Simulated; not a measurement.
# Si2Hg2Sr, a composed functional: a self-consistent calculation at fixed positions

Program: an electronic-structure code (development build), plane waves with its own PAW datasets. The cell is a known structure type with other elements put in, at an estimated volume. It was generated, and needn't be a real material.

## Input

Lengths are in Å, energies in eV and positions fractional. Keys for the starting density, mixing and convergence are left out.

```yaml
crystal:
  lattice:
    - [2.504034, 4.337111, 0.0]
    - [-2.504034, 4.337111, 0.0]
    - [0.0, 0.0, 5.356668]
  atoms:
    - { symbol: Si, position: [0.3333, 0.3334, 0.4656] }
    - { symbol: Si, position: [0.6667, 0.6666, 0.5344] }
    - { symbol: Hg, position: [0.3333, 0.3334, 0.1067] }
    - { symbol: Hg, position: [0.6667, 0.6666, 0.8933] }
    - { symbol: Sr, position: [0.0, 0.0, 0.0] }
kpoints:
  mp_grid: { grid: [3, 3, 2], shift: [0, 0, 0] }
magnetization:
  spin_polarized: false
scf:
  occupations: { method: cold, width: 0.0222 }
hamiltonian:
  pseudopotentials: { kind: paw }
  xc:
    exchange: pbe
    correlation: pbe
    exx: { coeff: 0.153, omega: 0.163 }
basis:
  ecutwfc: 420
```

## Result

The hybrid ran on the mesh above. Its free energy and density were then corrected to a 4×4×4 mesh, by adding the change that a PBE run showed between the two meshes.

- Free energy: -32440.9835 eV per cell, -6488.1967 eV per atom (its zero depends on the PAW datasets)
- Valence electrons: 58
- k-points at the start of the run: 8
- Spin: not polarised

Electrons near each atom are the smooth valence density's integral over a sphere (radii in Å: Si 1.40, Hg 1.40, Sr 1.40). The spheres may overlap, only waves up to 11 Å⁻¹ are summed, and the values aren't ionic charges.

| Atom | Electrons |
|---|---|
| Si 1 | 4.22 |
| Si 2 | 4.22 |
| Hg 3 | 19.16 |
| Hg 4 | 19.16 |
| Sr 5 | 8.20 |

Long-wave Fourier components of the smooth valence density, as its integral over the cell times exp(-iG·r), in electrons:

| h k l | d, Å | Re | Im |
|---|---|---|---|
| 0 0 1 | 5.357 | 28.8 | 0.00 |
| 0 1 0 | 4.337 | -11.5 | 0.00 |
| 1 0 0 | 4.337 | -11.4 | 0.00 |
| 1 1 0 | 4.337 | -11.4 | 0.00 |
| 0 1 1 | 3.371 | -19.3 | 0.00 |
| 0 1 -1 | 3.371 | 11.2 | 0.00 |
| 1 0 1 | 3.371 | -19.3 | 0.00 |
| 1 0 -1 | 3.371 | 11.2 | 0.00 |
| 1 1 1 | 3.371 | 11.2 | 0.00 |
| 1 1 -1 | 3.371 | -19.3 | 0.00 |
| 0 0 2 | 2.678 | 10.2 | 0.00 |
| 1 -1 0 | 2.504 | 25.4 | 0.00 |
| 1 2 0 | 2.504 | 25.4 | 0.00 |
| 2 1 0 | 2.504 | 25.3 | 0.00 |

This state isn't known to be the ground state.
